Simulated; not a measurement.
# Ti4O11PSr4, r2SCAN: a self-consistent calculation at fixed positions

Program: an electronic-structure code (development build), plane waves with its own PAW datasets. The cell is a crystal's, with a point defect. It was generated, and needn't be a real material.

## Input

Lengths are in Å, energies in eV and positions fractional. Keys for the starting density, mixing and convergence are left out.

```yaml
crystal:
  lattice:
    - [3.90790077, 3.90790077, 0.0]
    - [-3.90790077, 3.90790077, 0.0]
    - [0.0, 0.0, 7.81580154]
  atoms:
    - { symbol: Ti, position: [0.0, 0.0, 0.0] }
    - { symbol: Ti, position: [0.0, 0.0, 0.5] }
    - { symbol: Ti, position: [0.5, 0.5, 0.997677838] }
    - { symbol: Ti, position: [0.5, 0.5, 0.502322162] }
    - { symbol: O, position: [0.25, 0.75, 0.0] }
    - { symbol: O, position: [0.25, 0.75, 0.5] }
    - { symbol: O, position: [0.75, 0.25, 0.0] }
    - { symbol: O, position: [0.75, 0.25, 0.5] }
    - { symbol: O, position: [0.25, 0.25, 0.0] }
    - { symbol: O, position: [0.25, 0.25, 0.5] }
    - { symbol: O, position: [0.75, 0.75, 0.0] }
    - { symbol: O, position: [0.75, 0.75, 0.5] }
    - { symbol: O, position: [0.0, 0.0, 0.25] }
    - { symbol: O, position: [0.0, 0.0, 0.75] }
    - { symbol: O, position: [0.5, 0.5, 0.25] }
    - { symbol: P, position: [0.5, 0.5, 0.75], spin: 1.0 }
    - { symbol: Sr, position: [0.5, 0.0, 0.25] }
    - { symbol: Sr, position: [0.5, 0.0, 0.75] }
    - { symbol: Sr, position: [0.0, 0.5, 0.25] }
    - { symbol: Sr, position: [0.0, 0.5, 0.75] }
kpoints:
  mp_grid: { grid: [3, 3, 3], shift: [0.0, 0.0, 0.5] }
magnetization:
  spin_polarized: true
scf:
  occupations: { method: fermi_dirac }
hamiltonian:
  pseudopotentials: { kind: paw }
  xc: r2scan
basis:
  ecutwfc: 500
```

## Result

- Free energy: -31279.9326 eV per cell, -1563.9966 eV per atom (its zero depends on the PAW datasets)
- Energy extrapolated to zero smearing: -31279.8540 eV per cell
- Valence electrons: 159
- k-points at the start of the run: 6
- Spin: collinear
- Total spin moment of the cell: about 0.4 μB

Electrons near each atom are the smooth valence density's integral over a sphere (radii in Å: Ti 1.40, O 0.95, P 1.39, Sr 1.40). The spheres may overlap, only waves up to 11 Å⁻¹ are summed, and the values aren't ionic charges. The spin moments are the program's own, from other spheres that don't overlap.

| Atom | Electrons | Spin moment, μB |
|---|---|---|
| Ti 1 | 12.01 | 0.00 |
| Ti 2 | 12.01 | 0.00 |
| Ti 3 | 12.42 | 0.01 |
| Ti 4 | 12.42 | 0.01 |
| O 5 | 5.77 | 0.01 |
| O 6 | 5.77 | 0.01 |
| O 7 | 5.77 | 0.01 |
| O 8 | 5.77 | 0.01 |
| O 9 | 5.77 | 0.01 |
| O 10 | 5.77 | 0.01 |
| O 11 | 5.77 | 0.01 |
| O 12 | 5.77 | 0.01 |
| O 13 | 5.77 | 0.01 |
| O 14 | 5.77 | 0.01 |
| O 15 | 5.75 | 0.05 |
| P 16 | 5.96 | 0.07 |
| Sr 17 | 8.04 | 0.00 |
| Sr 18 | 8.15 | 0.00 |
| Sr 19 | 8.04 | 0.00 |
| Sr 20 | 8.15 | 0.00 |

Long-wave Fourier components of the smooth valence density, as its integral over the cell times exp(-iG·r), in electrons:

| h k l | d, Å | Re | Im |
|---|---|---|---|
| 0 0 1 | 7.816 | 0.00 | -1.10 |
| 0 1 0 | 5.527 | 1.64 | 0.00 |
| 1 0 0 | 5.527 | 1.64 | 0.00 |
| 0 1 1 | 4.513 | 0.00 | 1.77 |
| 0 1 -1 | 4.513 | 0.00 | -1.77 |
| 1 0 1 | 4.513 | 0.00 | 1.77 |
| 1 0 -1 | 4.513 | 0.00 | -1.77 |
| 0 0 2 | 3.908 | 32.8 | 0.00 |
| 1 1 0 | 3.908 | 28.4 | 0.00 |
| 1 -1 0 | 3.908 | 28.4 | 0.00 |
| 1 1 1 | 3.495 | 0.00 | -2.17 |
| 1 1 -1 | 3.495 | 0.00 | 2.17 |
| 1 -1 1 | 3.495 | 0.00 | -2.17 |
| 1 -1 -1 | 3.495 | 0.00 | 2.17 |

This state isn't known to be the ground state.
